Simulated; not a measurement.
# Tm4InGe4Ni2, a composed functional +U: a self-consistent calculation at fixed positions

Program: an electronic-structure code (development build), plane waves with its own PAW datasets. The cell is a slab in vacuum. It was generated, and needn't be a real material.

## Input

Lengths are in Å, energies in eV and positions fractional. Keys for the starting density, mixing and convergence are left out.

```yaml
crystal:
  lattice:
    - [7.016364, 0.0, 0.0]
    - [0.004094, 4.254096, 0.0]
    - [0.0, 0.0, 17.664279]
  atoms:
    - { symbol: Tm, position: [0.432668, 0.388294, 0.03132], spin: 2.0 }
    - { symbol: Tm, position: [0.767116, 0.344426, 0.174571], spin: -2.0 }
    - { symbol: Tm, position: [0.25819, 0.85226, 0.3938], spin: 2.0 }
    - { symbol: Tm, position: [0.26829, 0.370738, 0.245103], spin: -2.0 }
    - { symbol: In, position: [0.082019, 0.942089, 0.121545] }
    - { symbol: Ge, position: [0.943062, 0.8714, 0.262331] }
    - { symbol: Ge, position: [0.544627, 0.367441, 0.350023] }
    - { symbol: Ge, position: [0.45254, 0.896334, 0.167679] }
    - { symbol: Ge, position: [0.723988, 0.856119, 0.051097] }
    - { symbol: Ni, position: [0.638369, 0.86375, 0.288341], spin: 2.0 }
    - { symbol: Ni, position: [0.885266, 0.358541, 0.33295], spin: -2.0 }
kpoints:
  mp_grid: { grid: [3, 4, 1], shift: [0.5, 0.5, 0.0] }
magnetization:
  spin_polarized: true
scf:
  occupations: { method: fermi_dirac, width: 0.0602 }
hamiltonian:
  pseudopotentials: { kind: paw }
  xc:
    exchange: { pbe: { weight: 1.0, kappa: 0.728, mu: 0.1902 } }
    correlation: { pbe: { weight: 1.0, beta: 0.0644 } }
  hubbard:
    projectors: atomic
    sites:
      - { species: Ni, l: d, u_eff: 3.39 }
      - { species: Tm, l: f, u_eff: 2.4 }
basis:
  ecutwfc: 420
```

## Result

- Free energy: -85838.4726 eV per cell, -7803.4975 eV per atom (its zero depends on the PAW datasets)
- Energy extrapolated to zero smearing: -85838.3946 eV per cell
- Valence electrons: 197
- k-points at the start of the run: 6
- Spin: collinear
- Total spin moment of the cell: about -0.4 μB

Electrons near each atom are the smooth valence density's integral over a sphere (radii in Å: Tm 1.40, In 1.40, Ge 1.40, Ni 1.38). The spheres may overlap, only waves up to 11 Å⁻¹ are summed, and the values aren't ionic charges. The spin moments are the program's own, from other spheres that don't overlap.

| Atom | Electrons | Spin moment, μB |
|---|---|---|
| Tm 1 | 20.84 | 1.12 |
| Tm 2 | 20.92 | -1.42 |
| Tm 3 | 20.84 | 1.10 |
| Tm 4 | 20.98 | -1.32 |
| In 5 | 11.57 | 0.00 |
| Ge 6 | 13.27 | 0.00 |
| Ge 7 | 13.06 | 0.00 |
| Ge 8 | 13.05 | 0.00 |
| Ge 9 | 12.84 | 0.01 |
| Ni 10 | 17.84 | 0.02 |
| Ni 11 | 17.54 | 0.03 |

Long-wave Fourier components of the smooth valence density, as its integral over the cell times exp(-iG·r), in electrons:

| h k l | d, Å | Re | Im |
|---|---|---|---|
| 0 0 1 | 17.664 | 22.3 | -144 |
| 0 0 2 | 8.832 | -46.4 | 0.08 |
| 1 0 0 | 7.016 | -23.3 | 6.34 |
| 1 0 1 | 6.521 | -5.45 | 18.6 |
| 1 0 -1 | 6.521 | -24.5 | 4.89 |
| 0 0 3 | 5.888 | 33.4 | -4.11 |
| 1 0 2 | 5.494 | -4.92 | -11.5 |
| 1 0 -2 | 5.494 | -26.6 | -17.0 |
| 1 0 3 | 4.510 | -27.0 | 14.5 |
| 1 0 -3 | 4.510 | -3.20 | -5.78 |
| 0 0 4 | 4.416 | -0.15 | -23.6 |
| 0 1 0 | 4.254 | -0.43 | -7.27 |
| 0 1 1 | 4.136 | -10.3 | -10.1 |
| 0 1 -1 | 4.136 | 3.27 | -7.21 |

This state isn't known to be the ground state. An open f shell has many self-consistent states, and a run often ends in a higher one.
